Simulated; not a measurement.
# I4Ga4Ni4, PBE with spin-orbit coupling: a self-consistent calculation at fixed positions

Program: an electronic-structure code (development build), plane waves with its own PAW datasets. The cell is a known structure type with other elements put in, then strained and with its atoms displaced. It was generated, and needn't be a real material.

## Input

Lengths are in Å, energies in eV and positions fractional. Keys for the starting density, mixing and convergence are left out.

```yaml
crystal:
  lattice:
    - [7.430418, -0.004528, -0.009101]
    - [-0.002791, 4.581757, -0.007128]
    - [-0.009622, -0.012223, 7.900689]
  atoms:
    - { symbol: I, position: [0.99661, 0.251473, 0.672535] }
    - { symbol: I, position: [0.527112, 0.732306, 0.193365] }
    - { symbol: I, position: [0.506455, 0.253651, 0.798736] }
    - { symbol: I, position: [0.985493, 0.692248, 0.347162] }
    - { symbol: Ga, position: [0.186617, 0.205957, 0.085143] }
    - { symbol: Ga, position: [0.331381, 0.686854, 0.581387] }
    - { symbol: Ga, position: [0.665165, 0.253404, 0.432134] }
    - { symbol: Ga, position: [0.848393, 0.706635, 0.918216] }
    - { symbol: Ni, position: [0.302257, 0.23705, 0.396636] }
    - { symbol: Ni, position: [0.184277, 0.74388, 0.921048] }
    - { symbol: Ni, position: [0.752592, 0.229859, 0.113032] }
    - { symbol: Ni, position: [0.718701, 0.796811, 0.601241] }
kpoints:
  mp_grid: { grid: [3, 4, 3], shift: [0.0, 0.5, 0.5] }
magnetization:
  noncollinear: true
  spin_orbit: true
scf:
  occupations: { method: fermi_dirac }
hamiltonian:
  pseudopotentials: { kind: paw_fr }
  xc: pbe
basis:
  ecutwfc: 420
```

## Result

- Free energy: -68551.4425 eV per cell, -5712.6202 eV per atom (its zero depends on the PAW datasets)
- Energy extrapolated to zero smearing: -68551.2542 eV per cell
- Valence electrons: 192
- k-points at the start of the run: 18
- Spin: spinor wavefunctions, with every site's spin moment under 0.01 μB

Electrons near each atom are the smooth valence density's integral over a sphere (radii in Å: I 1.40, Ga 1.40, Ni 1.38). The spheres may overlap, only waves up to 11 Å⁻¹ are summed, and the values aren't ionic charges.

| Atom | Electrons |
|---|---|
| I 1 | 15.05 |
| I 2 | 15.02 |
| I 3 | 15.00 |
| I 4 | 15.00 |
| Ga 5 | 11.73 |
| Ga 6 | 11.73 |
| Ga 7 | 11.86 |
| Ga 8 | 11.77 |
| Ni 9 | 17.24 |
| Ni 10 | 17.25 |
| Ni 11 | 17.17 |
| Ni 12 | 17.24 |

Long-wave Fourier components of the smooth valence density, as its integral over the cell times exp(-iG·r), in electrons:

| h k l | d, Å | Re | Im |
|---|---|---|---|
| 0 0 1 | 7.901 | -6.07 | -1.26 |
| 1 0 0 | 7.430 | -1.89 | 5.53 |
| 1 0 -1 | 5.419 | 8.17 | -7.91 |
| 1 0 1 | 5.406 | 8.97 | 3.03 |
| 0 1 0 | 4.582 | -3.69 | -2.27 |
| 0 1 -1 | 3.969 | 12.2 | 3.04 |
| 0 1 1 | 3.958 | -8.03 | 3.48 |
| 0 0 2 | 3.950 | 11.0 | -2.95 |
| 1 -1 0 | 3.902 | -0.71 | -6.40 |
| 1 1 0 | 3.898 | -4.72 | 13.1 |
| 2 0 0 | 3.715 | -24.3 | -7.27 |
| 1 1 -1 | 3.501 | 23.2 | -6.88 |
| 1 -1 1 | 3.501 | -17.5 | -10.3 |
| 1 -1 -1 | 3.497 | -11.1 | -10.5 |

This state isn't known to be the ground state.
